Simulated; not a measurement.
# F6TlYRb2, PBE: a self-consistent calculation at fixed positions

Program: an electronic-structure code (development build), plane waves with its own PAW datasets. The cell is a known structure type with other elements put in, then strained and with its atoms displaced. It was generated, and needn't be a real material.

## Input

Lengths are in Å, energies in eV and positions fractional. Keys for the starting density, mixing and convergence are left out.

```yaml
crystal:
  lattice:
    - [-0.023114, 4.345321, 4.361372]
    - [4.396905, -0.031836, 4.370094]
    - [4.42181, 4.378949, -0.056742]
  atoms:
    - { symbol: F, position: [0.768677, 0.250805, 0.219548] }
    - { symbol: F, position: [0.224716, 0.775334, 0.240224] }
    - { symbol: F, position: [0.265278, 0.759288, 0.734864] }
    - { symbol: F, position: [0.736186, 0.27719, 0.747671] }
    - { symbol: F, position: [0.243803, 0.234808, 0.768063] }
    - { symbol: F, position: [0.75263, 0.770892, 0.205] }
    - { symbol: Tl, position: [0.49283, 0.483158, 0.532226] }
    - { symbol: "Y", position: [0.008084, 0.04191, 0.957938] }
    - { symbol: Rb, position: [0.195814, 0.339582, 0.22808] }
    - { symbol: Rb, position: [0.717556, 0.756352, 0.754866] }
kpoints:
  mp_grid: { grid: [4, 4, 4], shift: [0.0, 0.5, 0.5] }
magnetization:
  spin_polarized: false
scf:
  occupations: { method: fermi_dirac }
  lower_state_search: "off"
hamiltonian:
  pseudopotentials: { kind: paw }
  xc: pbe
basis:
  ecutwfc: 420
```

## Result

- Free energy: -26687.2149 eV per cell, -2668.7215 eV per atom (its zero depends on the PAW datasets)
- Energy extrapolated to zero smearing: -26687.2149 eV per cell
- Valence electrons: 84
- k-points at the start of the run: 32
- Spin: not polarised

Electrons near each atom are the smooth valence density's integral over a sphere (radii in Å: F 0.96, Tl 1.40, Y 1.40, Rb 1.40). The spheres may overlap, only waves up to 11 Å⁻¹ are summed, and the values aren't ionic charges.

| Atom | Electrons |
|---|---|
| F 1 | 6.74 |
| F 2 | 6.72 |
| F 3 | 6.76 |
| F 4 | 6.81 |
| F 5 | 6.84 |
| F 6 | 6.71 |
| Tl 7 | 11.66 |
| Y 8 | 9.46 |
| Rb 9 | 7.47 |
| Rb 10 | 7.47 |

Long-wave Fourier components of the smooth valence density, as its integral over the cell times exp(-iG·r), in electrons:

| h k l | d, Å | Re | Im |
|---|---|---|---|
| 0 0 1 | 5.122 | 2.35 | 4.24 |
| 0 1 0 | 5.084 | -3.88 | -2.01 |
| 1 0 0 | 5.070 | -0.39 | -0.53 |
| 1 1 1 | 5.035 | 0.15 | 0.04 |
| 0 1 1 | 4.421 | 18.0 | -0.13 |
| 1 1 0 | 4.394 | 17.3 | -2.67 |
| 1 0 1 | 4.378 | 17.9 | -4.03 |
| 1 0 -1 | 3.133 | 10.3 | 6.52 |
| 0 1 -1 | 3.124 | 8.88 | -2.06 |
| 1 1 2 | 3.111 | 9.61 | -0.11 |
| 1 -1 0 | 3.110 | 8.76 | 3.17 |
| 1 2 1 | 3.099 | 8.88 | -5.72 |
| 2 1 1 | 3.078 | 9.74 | -1.49 |
| 0 1 2 | 2.674 | 1.44 | 2.90 |

This state isn't known to be the ground state.
